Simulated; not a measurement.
# Rb2F6P, B3LYP: a self-consistent calculation at fixed positions

Program: an electronic-structure code (development build), plane waves with its own PAW datasets. The cell is a known structure type with other elements put in, at an estimated volume. It was generated, and needn't be a real material.

## Input

Lengths are in Å, energies in eV and positions fractional. Keys for the starting density, mixing and convergence are left out.

```yaml
crystal:
  lattice:
    - [5.835155, 0.0, 0.0]
    - [-2.917577, 5.053395, 0.0]
    - [0.0, 0.0, 4.802473]
  atoms:
    - { symbol: Rb, position: [0.3333, 0.6667, 0.695] }
    - { symbol: Rb, position: [0.6667, 0.3333, 0.305] }
    - { symbol: F, position: [0.144, 0.856, 0.213] }
    - { symbol: F, position: [0.144, 0.288, 0.213] }
    - { symbol: F, position: [0.712, 0.856, 0.213] }
    - { symbol: F, position: [0.856, 0.144, 0.787] }
    - { symbol: F, position: [0.288, 0.144, 0.787] }
    - { symbol: F, position: [0.856, 0.712, 0.787] }
    - { symbol: P, position: [0.0, 0.0, 0.0] }
kpoints:
  mp_grid: { grid: [2, 2, 2], shift: [0, 0, 0] }
magnetization:
  spin_polarized: false
scf:
  occupations: { method: fermi_dirac }
hamiltonian:
  pseudopotentials: { kind: paw }
  xc: b3lyp
basis:
  ecutwfc: 420
```

## Result

The hybrid ran on the mesh above. Its free energy and density were then corrected to a 4×4×4 mesh, by adding the change that a BLYP run showed between the two meshes.

- Free energy: -12188.6748 eV per cell, -1354.2972 eV per atom (its zero depends on the PAW datasets)
- Valence electrons: 65
- k-points at the start of the run: 6
- Spin: not polarised

Electrons near each atom are the smooth valence density's integral over a sphere (radii in Å: Rb 1.40, F 0.96, P 1.39). The spheres may overlap, only waves up to 11 Å⁻¹ are summed, and the values aren't ionic charges.

| Atom | Electrons |
|---|---|
| Rb 1 | 7.46 |
| Rb 2 | 7.46 |
| F 3 | 6.77 |
| F 4 | 6.77 |
| F 5 | 6.77 |
| F 6 | 6.77 |
| F 7 | 6.77 |
| F 8 | 6.77 |
| P 9 | 6.95 |

Long-wave Fourier components of the smooth valence density, as its integral over the cell times exp(-iG·r), in electrons:

| h k l | d, Å | Re | Im |
|---|---|---|---|
| 0 1 0 | 5.053 | 9.53 | 0.00 |
| 1 0 0 | 5.053 | 9.53 | 0.00 |
| 1 -1 0 | 5.053 | 9.53 | 0.00 |
| 0 0 1 | 4.803 | 7.48 | 0.00 |
| 0 1 1 | 3.481 | 5.07 | 0.00 |
| 0 1 -1 | 3.481 | 7.41 | 0.00 |
| 1 0 1 | 3.481 | 7.41 | 0.00 |
| 1 0 -1 | 3.481 | 5.07 | 0.00 |
| 1 -1 1 | 3.481 | 5.07 | 0.00 |
| 1 -1 -1 | 3.481 | 7.41 | 0.00 |
| 1 1 0 | 2.918 | 0.50 | 0.00 |
| 1 -2 0 | 2.918 | 0.50 | 0.00 |
| 2 -1 0 | 2.918 | 0.50 | 0.00 |
| 0 2 0 | 2.527 | -15.8 | 0.00 |

This state isn't known to be the ground state.
